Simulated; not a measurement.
# CrF6Co, PBE: a self-consistent calculation at fixed positions

Program: an electronic-structure code (development build), plane waves with its own PAW datasets. The cell is a known structure type with other elements put in, then strained and with its atoms displaced. It was generated, and needn't be a real material.

## Input

Lengths are in Å, energies in eV and positions fractional. Keys for the starting density, mixing and convergence are left out.

```yaml
crystal:
  lattice:
    - [4.909721, -0.02605, 0.019366]
    - [-2.47742, 4.363645, -0.091857]
    - [0.031705, -2.982063, 4.246451]
  atoms:
    - { symbol: Cr, position: [0.020759, 0.994554, 0.963662] }
    - { symbol: F, position: [0.270523, 0.936469, 0.802737] }
    - { symbol: F, position: [0.870867, 0.100877, 0.768182] }
    - { symbol: F, position: [0.64801, 0.490022, 0.757115] }
    - { symbol: F, position: [0.733485, 0.091798, 0.2277] }
    - { symbol: F, position: [0.171954, 0.882573, 0.227476] }
    - { symbol: F, position: [0.386585, 0.453126, 0.200498] }
    - { symbol: Co, position: [0.461832, 0.923319, 0.505185] }
kpoints:
  mp_grid: { grid: [5, 5, 4], shift: [0.5, 0.5, 0.5] }
magnetization:
  spin_polarized: false
scf:
  occupations: { method: fermi_dirac }
hamiltonian:
  pseudopotentials: { kind: paw }
  xc: pbe
basis:
  ecutwfc: 420
```

## Result

- Free energy: -13350.5144 eV per cell, -1668.8143 eV per atom (its zero depends on the PAW datasets)
- Energy extrapolated to zero smearing: -13350.3733 eV per cell
- Valence electrons: 73
- k-points at the start of the run: 50
- Spin: not polarised

Electrons near each atom are the smooth valence density's integral over a sphere (radii in Å: Cr 1.40, F 0.96, Co 1.39). The spheres may overlap, only waves up to 11 Å⁻¹ are summed, and the values aren't ionic charges.

| Atom | Electrons |
|---|---|
| Cr 1 | 16.62 |
| F 2 | 7.01 |
| F 3 | 6.80 |
| F 4 | 6.71 |
| F 5 | 6.68 |
| F 6 | 6.72 |
| F 7 | 6.79 |
| Co 8 | 17.34 |

Long-wave Fourier components of the smooth valence density, as its integral over the cell times exp(-iG·r), in electrons:

| h k l | d, Å | Re | Im |
|---|---|---|---|
| 0 0 1 | 4.189 | 3.06 | 2.76 |
| 0 1 -1 | 4.159 | -0.79 | -9.01 |
| 1 -1 0 | 4.032 | -1.75 | -1.43 |
| 1 0 0 | 4.017 | -5.56 | -4.61 |
| 1 -1 1 | 3.588 | 28.2 | -2.39 |
| 1 0 -1 | 3.544 | 27.7 | -4.02 |
| 0 1 0 | 3.513 | 29.6 | 3.98 |
| 0 1 -2 | 2.594 | 12.3 | 0.95 |
| 1 0 1 | 2.513 | 13.0 | 2.80 |
| 1 -2 1 | 2.507 | 4.54 | -3.34 |
| 1 -1 -1 | 2.505 | 14.5 | -6.95 |
| 1 1 -1 | 2.485 | 4.80 | 5.26 |
| 2 -1 0 | 2.455 | 3.54 | -0.13 |
| 1 -1 2 | 2.194 | -1.26 | 4.79 |

This state isn't known to be the ground state.
